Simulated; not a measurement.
# PdLi2O2S2KCo2, a composed functional: a self-consistent calculation at fixed positions

Program: an electronic-structure code (development build), plane waves with its own PAW datasets. The cell is a stack of two films. It was generated, and needn't be a real material.

## Input

Lengths are in Å, energies in eV and positions fractional. Keys for the starting density, mixing and convergence are left out.

```yaml
crystal:
  lattice:
    - [3.384974, -0.000668, 0.035437]
    - [-0.000744, 3.776066, -0.018814]
    - [0.124504, -0.059392, 11.819106]
  atoms:
    - { symbol: Pd, position: [0.673312, 0.421332, 0.208153] }
    - { symbol: Li, position: [0.83346, 0.442631, 0.031416] }
    - { symbol: Li, position: [0.246775, 0.908715, 0.041483] }
    - { symbol: O, position: [0.265069, 0.426639, 0.097873] }
    - { symbol: O, position: [0.252952, 0.329322, 0.284342] }
    - { symbol: S, position: [0.274339, 0.410548, 0.60222] }
    - { symbol: S, position: [0.802455, 0.815989, 0.868976] }
    - { symbol: K, position: [0.833921, 0.891211, 0.413656] }
    - { symbol: Co, position: [0.742642, 0.394256, 0.733326] }
    - { symbol: Co, position: [0.286475, 0.8339, 0.755904] }
kpoints:
  mp_grid: { grid: [5, 5, 2], shift: [0.5, 0.0, 0.5] }
magnetization:
  spin_polarized: false
scf:
  occupations: { method: fermi_dirac }
  lower_state_search: "off"
hamiltonian:
  pseudopotentials: { kind: paw }
  xc:
    exchange: { pbe: { weight: 1.0, kappa: 1.218, mu: 0.1991 } }
    correlation: { pbe: { weight: 1.0, beta: 0.0396 } }
total_charge: -2
basis:
  ecutwfc: 420
```

## Result

- Free energy: -22106.1528 eV per cell, -2210.6153 eV per atom (its zero depends on the PAW datasets)
- Energy extrapolated to zero smearing: -22106.0199 eV per cell
- Valence electrons: 93
- k-points at the start of the run: 25
- Spin: not polarised

Electrons near each atom are the smooth valence density's integral over a sphere (radii in Å: Pd 1.40, Li 1.40, O 0.95, S 1.32, K 1.40, Co 1.39). The spheres may overlap, only waves up to 11 Å⁻¹ are summed, and the values aren't ionic charges.

| Atom | Electrons |
|---|---|
| Pd 1 | 18.34 |
| Li 2 | 4.45 |
| Li 3 | 3.22 |
| O 4 | 5.80 |
| O 5 | 5.84 |
| S 6 | 5.52 |
| S 7 | 5.78 |
| K 8 | 7.96 |
| Co 9 | 17.07 |
| Co 10 | 17.23 |

Long-wave Fourier components of the smooth valence density, as its integral over the cell times exp(-iG·r), in electrons:

| h k l | d, Å | Re | Im |
|---|---|---|---|
| 0 0 1 | 11.817 | 4.53 | 9.06 |
| 0 0 2 | 5.908 | -38.9 | -8.55 |
| 0 0 3 | 3.939 | -3.25 | -21.5 |
| 0 1 0 | 3.776 | -20.0 | -4.08 |
| 0 1 -1 | 3.607 | 8.53 | -9.37 |
| 0 1 1 | 3.586 | -19.7 | 8.71 |
| 1 0 0 | 3.384 | -5.66 | 6.31 |
| 1 0 1 | 3.272 | 2.84 | -0.58 |
| 1 0 -1 | 3.236 | -7.11 | -2.70 |
| 0 1 -2 | 3.196 | 26.6 | -12.3 |
| 0 1 2 | 3.167 | 1.67 | 23.7 |
| 1 0 2 | 2.964 | 7.36 | 0.51 |
| 0 0 4 | 2.954 | 23.7 | 6.21 |
| 1 0 -2 | 2.910 | 12.1 | -11.3 |

This state isn't known to be the ground state.
